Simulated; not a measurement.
# NaBa2CuO6, r2SCAN: a self-consistent calculation at fixed positions

Program: an electronic-structure code (development build), plane waves with its own PAW datasets. The cell is a known structure type with other elements put in, at an estimated volume. It was generated, and needn't be a real material.

## Input

Lengths are in Å, energies in eV and positions fractional. Keys for the starting density, mixing and convergence are left out.

```yaml
crystal:
  lattice:
    - [0.0, 4.14502146, 4.14502146]
    - [4.14502146, 0.0, 4.14502146]
    - [4.14502146, 4.14502146, 0.0]
  atoms:
    - { symbol: Na, position: [0.5, 0.5, 0.5] }
    - { symbol: Ba, position: [0.25, 0.25, 0.25] }
    - { symbol: Ba, position: [0.75, 0.75, 0.75] }
    - { symbol: Cu, position: [0.0, 0.0, 0.0], spin: 1.0 }
    - { symbol: O, position: [0.776, 0.224, 0.224] }
    - { symbol: O, position: [0.224, 0.776, 0.224] }
    - { symbol: O, position: [0.224, 0.776, 0.776] }
    - { symbol: O, position: [0.776, 0.224, 0.776] }
    - { symbol: O, position: [0.224, 0.224, 0.776] }
    - { symbol: O, position: [0.776, 0.776, 0.224] }
kpoints:
  mp_grid: { grid: [4, 4, 4], shift: [0.0, 0.0, 0.0] }
magnetization:
  spin_polarized: true
scf:
  occupations: { method: fermi_dirac, width: 0.0165 }
hamiltonian:
  pseudopotentials: { kind: paw }
  xc: r2scan
basis:
  ecutwfc: 500
```

## Result

- Free energy: -23459.1504 eV per cell, -2345.9150 eV per atom (its zero depends on the PAW datasets)
- Energy extrapolated to zero smearing: -23459.1486 eV per cell
- Valence electrons: 84
- k-points at the start of the run: 8
- Spin: collinear
- Total spin moment of the cell: about 2.0 μB

Electrons near each atom are the smooth valence density's integral over a sphere (radii in Å: Na 1.40, Ba 1.40, Cu 1.40, O 0.95). The spheres may overlap, only waves up to 11 Å⁻¹ are summed, and the values aren't ionic charges. The spin moments are the program's own, from other spheres that don't overlap.

| Atom | Electrons | Spin moment, μB |
|---|---|---|
| Na 1 | 8.56 | 0.00 |
| Ba 2 | 7.34 | -0.01 |
| Ba 3 | 7.34 | -0.01 |
| Cu 4 | 20.32 | -0.08 |
| O 5 | 5.54 | 0.32 |
| O 6 | 5.54 | 0.32 |
| O 7 | 5.54 | 0.32 |
| O 8 | 5.54 | 0.32 |
| O 9 | 5.54 | 0.32 |
| O 10 | 5.54 | 0.32 |

Long-wave Fourier components of the smooth valence density, as its integral over the cell times exp(-iG·r), in electrons:

| h k l | d, Å | Re | Im |
|---|---|---|---|
| 0 0 1 | 4.786 | 14.2 | 0.00 |
| 0 1 0 | 4.786 | 14.2 | 0.00 |
| 1 0 0 | 4.786 | 14.2 | 0.00 |
| 1 1 1 | 4.786 | 14.2 | 0.00 |
| 0 1 1 | 4.145 | 23.5 | 0.00 |
| 1 0 1 | 4.145 | 23.5 | 0.00 |
| 1 1 0 | 4.145 | 23.5 | 0.00 |
| 0 1 -1 | 2.931 | 19.3 | 0.00 |
| 1 0 -1 | 2.931 | 19.3 | 0.00 |
| 1 1 2 | 2.931 | 19.3 | 0.00 |
| 1 2 1 | 2.931 | 19.3 | 0.00 |
| 1 -1 0 | 2.931 | 19.3 | 0.00 |
| 2 1 1 | 2.931 | 19.3 | 0.00 |
| 0 1 2 | 2.499 | 5.71 | 0.00 |

This state isn't known to be the ground state.
